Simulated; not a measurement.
# SnK2Se4, BLYP: a self-consistent calculation at fixed positions

Program: an electronic-structure code (development build), plane waves with its own PAW datasets. The cell is a crystal's, with a point defect. It was generated, and needn't be a real material.

## Input

Lengths are in Å, energies in eV and positions fractional. Keys for the starting density, mixing and convergence are left out.

```yaml
crystal:
  lattice:
    - [-4.000669, 4.034454, 3.404075]
    - [4.090861, -3.929006, 3.386363]
    - [3.988223, 3.916559, -3.281657]
  atoms:
    - { symbol: Sn, position: [0.501762, 0.514403, 0.002053] }
    - { symbol: K, position: [0.498091, 0.001831, 0.499035] }
    - { symbol: K, position: [0.001368, 0.51492, 0.49897] }
    - { symbol: Se, position: [0.567865, 0.561762, 0.657895] }
    - { symbol: Se, position: [0.442649, 0.098518, 0.010298] }
    - { symbol: Se, position: [0.901473, 0.908522, 0.335823] }
    - { symbol: Se, position: [0.088087, 0.439813, 0.003447] }
kpoints:
  mp_grid: { grid: [4, 4, 3], shift: [0.5, 0.0, 0.5] }
magnetization:
  spin_polarized: false
scf:
  occupations: { method: gaussian, width: 0.2333 }
  lower_state_search: "off"
hamiltonian:
  pseudopotentials: { kind: paw }
  xc: blyp
basis:
  ecutwfc: 420
```

## Result

- Free energy: -31051.9503 eV per cell, -4435.9929 eV per atom (its zero depends on the PAW datasets)
- Energy extrapolated to zero smearing: -31051.8235 eV per cell
- Valence electrons: 96
- k-points at the start of the run: 24
- Spin: not polarised

Electrons near each atom are the smooth valence density's integral over a sphere (radii in Å: Sn 1.40, K 1.40, Se 1.40). The spheres may overlap, only waves up to 11 Å⁻¹ are summed, and the values aren't ionic charges.

| Atom | Electrons |
|---|---|
| Sn 1 | 12.38 |
| K 2 | 7.83 |
| K 3 | 7.83 |
| Se 4 | 14.96 |
| Se 5 | 14.88 |
| Se 6 | 14.93 |
| Se 7 | 14.90 |

Long-wave Fourier components of the smooth valence density, as its integral over the cell times exp(-iG·r), in electrons:

| h k l | d, Å | Re | Im |
|---|---|---|---|
| 1 -1 0 | 5.676 | 9.00 | -0.19 |
| 0 0 1 | 5.655 | 10.3 | -1.76 |
| 0 1 0 | 5.264 | -13.9 | 1.21 |
| 1 0 0 | 5.242 | -13.7 | 1.59 |
| 1 0 -1 | 5.130 | -12.7 | 0.37 |
| 0 1 -1 | 5.084 | -13.0 | 1.58 |
| 1 -1 -1 | 4.038 | -6.27 | 0.78 |
| 1 -1 1 | 3.974 | -5.40 | 1.42 |
| 1 1 -1 | 3.393 | -26.3 | -1.35 |
| 0 1 1 | 3.227 | -7.81 | -33.3 |
| 1 0 1 | 3.205 | -7.21 | -31.7 |
| 1 -2 0 | 3.197 | -6.10 | -32.6 |
| 2 -1 0 | 3.182 | -8.03 | 33.5 |
| 2 -1 -1 | 3.172 | -8.55 | 31.7 |

This state isn't known to be the ground state.
